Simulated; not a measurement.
# O6EuTa2, PBEsol: a self-consistent calculation at fixed positions

Program: an electronic-structure code (development build), plane waves with its own PAW datasets. The cell matches entry 4031495 of the Crystallography Open Database, at 0.984 times its volume per atom.

## Input

Lengths are in Å, energies in eV and positions fractional. Keys for the starting density, mixing and convergence are left out.

```yaml
crystal:
  lattice:
    - [3.85597724, 0.0, 0.0]
    - [0.0, 3.85597724, 0.0]
    - [0.0, 0.0, 7.75352675]
  atoms:
    - { symbol: O, position: [0.0, 0.5, 0.221] }
    - { symbol: O, position: [0.0, 0.5, 0.779] }
    - { symbol: O, position: [0.5, 0.5, 0.5] }
    - { symbol: O, position: [0.5, 0.5, 0.0] }
    - { symbol: Eu, position: [0.0, 0.0, 0.0] }
    - { symbol: O, position: [0.5, 0.0, 0.224] }
    - { symbol: O, position: [0.5, 0.0, 0.776] }
    - { symbol: Ta, position: [0.5, 0.5, 0.2595] }
    - { symbol: Ta, position: [0.5, 0.5, 0.7405] }
kpoints:
  mp_grid: { grid: [5, 5, 3], shift: [0.0, 0.0, 0.0] }
magnetization:
  spin_polarized: false
scf:
  occupations: { method: fermi_dirac }
hamiltonian:
  pseudopotentials: { kind: paw }
  xc: pbesol
basis:
  ecutwfc: 420
```

## Result

- Free energy: -31647.9581 eV per cell, -3516.4398 eV per atom (its zero depends on the PAW datasets)
- Energy extrapolated to zero smearing: -31647.5319 eV per cell
- Valence electrons: 79
- k-points at the start of the run: 18
- Spin: not polarised

Electrons near each atom are the smooth valence density's integral over a sphere (radii in Å: O 0.95, Eu 1.40, Ta 1.40). The spheres may overlap, only waves up to 11 Å⁻¹ are summed, and the values aren't ionic charges.

| Atom | Electrons |
|---|---|
| O 1 | 5.83 |
| O 2 | 5.83 |
| O 3 | 5.87 |
| O 4 | 5.81 |
| Eu 5 | 14.78 |
| O 6 | 5.83 |
| O 7 | 5.83 |
| Ta 8 | 12.33 |
| Ta 9 | 12.33 |

Long-wave Fourier components of the smooth valence density, as its integral over the cell times exp(-iG·r), in electrons:

| h k l | d, Å | Re | Im |
|---|---|---|---|
| 0 0 1 | 7.753 | 17.9 | 0.00 |
| 0 0 2 | 3.877 | -13.5 | 0.00 |
| 0 1 0 | 3.856 | -14.8 | 0.00 |
| 1 0 0 | 3.856 | -14.8 | 0.00 |
| 0 1 1 | 3.453 | 11.5 | 0.00 |
| 0 1 -1 | 3.453 | 11.5 | 0.00 |
| 1 0 1 | 3.453 | 11.8 | 0.00 |
| 1 0 -1 | 3.453 | 11.8 | 0.00 |
| 0 1 2 | 2.734 | 11.8 | 0.00 |
| 0 1 -2 | 2.734 | 11.8 | 0.00 |
| 1 0 2 | 2.734 | 12.0 | 0.00 |
| 1 0 -2 | 2.734 | 12.0 | 0.00 |
| 1 1 0 | 2.727 | 11.9 | 0.00 |
| 1 -1 0 | 2.727 | 11.9 | 0.00 |

This state isn't known to be the ground state.
